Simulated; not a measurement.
# Ho4In2Ge4, a composed functional: a self-consistent calculation at fixed positions

Program: an electronic-structure code (development build), plane waves with its own PAW datasets. The cell is a known structure type with other elements put in, at an estimated volume. It was generated, and needn't be a real material.

## Input

Lengths are in Å, energies in eV and positions fractional. Keys for the starting density, mixing and convergence are left out.

```yaml
crystal:
  lattice:
    - [7.169216, 0.0, 0.0]
    - [0.0, 7.169216, 0.0]
    - [0.0, 0.0, 4.141305]
  atoms:
    - { symbol: Ho, position: [0.17864, 0.67864, 0.5] }
    - { symbol: Ho, position: [0.32136, 0.17864, 0.5] }
    - { symbol: Ho, position: [0.82136, 0.32136, 0.5] }
    - { symbol: Ho, position: [0.67864, 0.82136, 0.5] }
    - { symbol: In, position: [0.0, 0.0, 0.0] }
    - { symbol: In, position: [0.5, 0.5, 0.0] }
    - { symbol: Ge, position: [0.37987, 0.87987, 0.0] }
    - { symbol: Ge, position: [0.12013, 0.37987, 0.0] }
    - { symbol: Ge, position: [0.62013, 0.12013, 0.0] }
    - { symbol: Ge, position: [0.87987, 0.62013, 0.0] }
kpoints:
  mp_grid: { grid: [3, 3, 4], shift: [0.5, 0.5, 0.5] }
magnetization:
  spin_polarized: false
scf:
  occupations: { method: gaussian, width: 0.0143 }
  lower_state_search: standard
hamiltonian:
  pseudopotentials: { kind: paw }
  xc: { exchange: r2scan, correlation: pbesol }
basis:
  ecutwfc: 500
```

## Result

- Free energy: -73838.0843 eV per cell, -7383.8084 eV per atom (its zero depends on the PAW datasets)
- Energy extrapolated to zero smearing: -73838.0770 eV per cell
- Valence electrons: 166
- k-points at the start of the run: 18 (the crystal's symmetry wasn't imposed)
- Spin: not polarised

Electrons near each atom are the smooth valence density's integral over a sphere (radii in Å: Ho 1.40, In 1.40, Ge 1.40). The spheres may overlap, only waves up to 11 Å⁻¹ are summed, and the values aren't ionic charges.

| Atom | Electrons |
|---|---|
| Ho 1 | 18.96 |
| Ho 2 | 18.96 |
| Ho 3 | 18.96 |
| Ho 4 | 18.96 |
| In 5 | 11.48 |
| In 6 | 11.48 |
| Ge 7 | 13.26 |
| Ge 8 | 13.26 |
| Ge 9 | 13.26 |
| Ge 10 | 13.26 |

Long-wave Fourier components of the smooth valence density, as its integral over the cell times exp(-iG·r), in electrons:

| h k l | d, Å | Re | Im |
|---|---|---|---|
| 1 1 0 | 5.069 | -17.9 | 0.00 |
| 1 -1 0 | 5.069 | -17.9 | 0.00 |
| 0 0 1 | 4.141 | -0.60 | 0.00 |
| 0 2 0 | 3.585 | -17.6 | 0.00 |
| 2 0 0 | 3.585 | -17.6 | 0.00 |
| 1 1 1 | 3.207 | 5.20 | 0.00 |
| 1 1 -1 | 3.207 | 5.20 | 0.00 |
| 1 -1 1 | 3.207 | 5.20 | 0.00 |
| 1 -1 -1 | 3.207 | 5.20 | 0.00 |
| 1 2 0 | 3.206 | -11.9 | 0.00 |
| 1 -2 0 | 3.206 | 11.9 | 0.00 |
| 2 1 0 | 3.206 | 11.9 | 0.00 |
| 2 -1 0 | 3.206 | -11.9 | 0.00 |
| 0 2 1 | 2.710 | 47.3 | 0.00 |

This state isn't known to be the ground state.
